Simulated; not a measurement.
# Am8, r2SCAN: a self-consistent calculation at fixed positions

Program: an electronic-structure code (development build), plane waves with its own PAW datasets. The cell matches entry 9008524 of the Crystallography Open Database, at 1.041 times its volume per atom.

## Input

Lengths are in Å, energies in eV and positions fractional. Keys for the starting density, mixing and convergence are left out.

```yaml
crystal:
  lattice:
    - [7.04077597, 0.0, 0.0]
    - [-1.76019399, 3.04874314, 0.0]
    - [0.0, 0.0, 11.40022015]
  atoms:
    - { symbol: Am, position: [0.0, 0.0, 0.0], spin: 6.0 }
    - { symbol: Am, position: [0.5, 0.0, 0.0], spin: 6.0 }
    - { symbol: Am, position: [0.0, 0.0, 0.5], spin: 6.0 }
    - { symbol: Am, position: [0.5, 0.0, 0.5], spin: 6.0 }
    - { symbol: Am, position: [0.166665, 0.66667, 0.75], spin: 6.0 }
    - { symbol: Am, position: [0.666665, 0.66667, 0.75], spin: 6.0 }
    - { symbol: Am, position: [0.33333, 0.33333, 0.25], spin: 6.0 }
    - { symbol: Am, position: [0.83333, 0.33333, 0.25], spin: 6.0 }
kpoints:
  mp_grid: { grid: [3, 6, 2], shift: [0.0, 0.0, 0.0] }
magnetization:
  spin_polarized: true
scf:
  occupations: { method: fermi_dirac }
hamiltonian:
  pseudopotentials: { kind: paw }
  xc: r2scan
basis:
  ecutwfc: 500
```

## Result

- Free energy: -124968.1744 eV per cell, -15621.0218 eV per atom (its zero depends on the PAW datasets)
- Energy extrapolated to zero smearing: -124967.9894 eV per cell
- Valence electrons: 136
- k-points at the start of the run: 20 (the crystal's symmetry wasn't imposed)
- Spin: collinear
- Total spin moment of the cell: about 59.3 μB

Electrons near each atom are the smooth valence density's integral over a sphere (radii in Å: Am 1.40). The spheres may overlap, only waves up to 11 Å⁻¹ are summed, and the values aren't ionic charges. The spin moments are the program's own, from other spheres that don't overlap.

| Atom | Electrons | Spin moment, μB |
|---|---|---|
| Am 1 | 14.52 | 6.92 |
| Am 2 | 14.52 | 6.92 |
| Am 3 | 14.52 | 6.92 |
| Am 4 | 14.52 | 6.92 |
| Am 5 | 14.52 | 6.90 |
| Am 6 | 14.52 | 6.90 |
| Am 7 | 14.52 | 6.90 |
| Am 8 | 14.52 | 6.90 |

Long-wave Fourier components of the smooth valence density, as the integral over the cell of the density times exp(-iG·r), in electrons:

| h k l | d, Å | Re | Im |
|---|---|---|---|
| 0 0 2 | 5.700 | -0.02 | 0.00 |
| 2 0 0 | 3.049 | 17.6 | 0.00 |
| 2 -1 0 | 3.049 | 17.6 | 0.00 |
| 0 1 0 | 3.049 | 17.6 | 0.00 |
| 2 0 1 | 2.945 | 29.3 | 0.00 |
| 2 0 -1 | 2.945 | -29.3 | 0.00 |
| 2 -1 1 | 2.945 | -29.3 | 0.00 |
| 2 -1 -1 | 2.945 | 29.3 | 0.00 |
| 0 1 1 | 2.945 | -29.3 | 0.00 |
| 0 1 -1 | 2.945 | 29.3 | 0.00 |
| 0 0 4 | 2.850 | 65.2 | 0.00 |
| 2 0 2 | 2.688 | 45.7 | 0.00 |
| 2 0 -2 | 2.688 | 45.7 | 0.00 |
| 2 -1 2 | 2.688 | 45.7 | 0.00 |

This state isn't known to be the ground state. An open f shell has many self-consistent states, and a run often ends in a higher one.
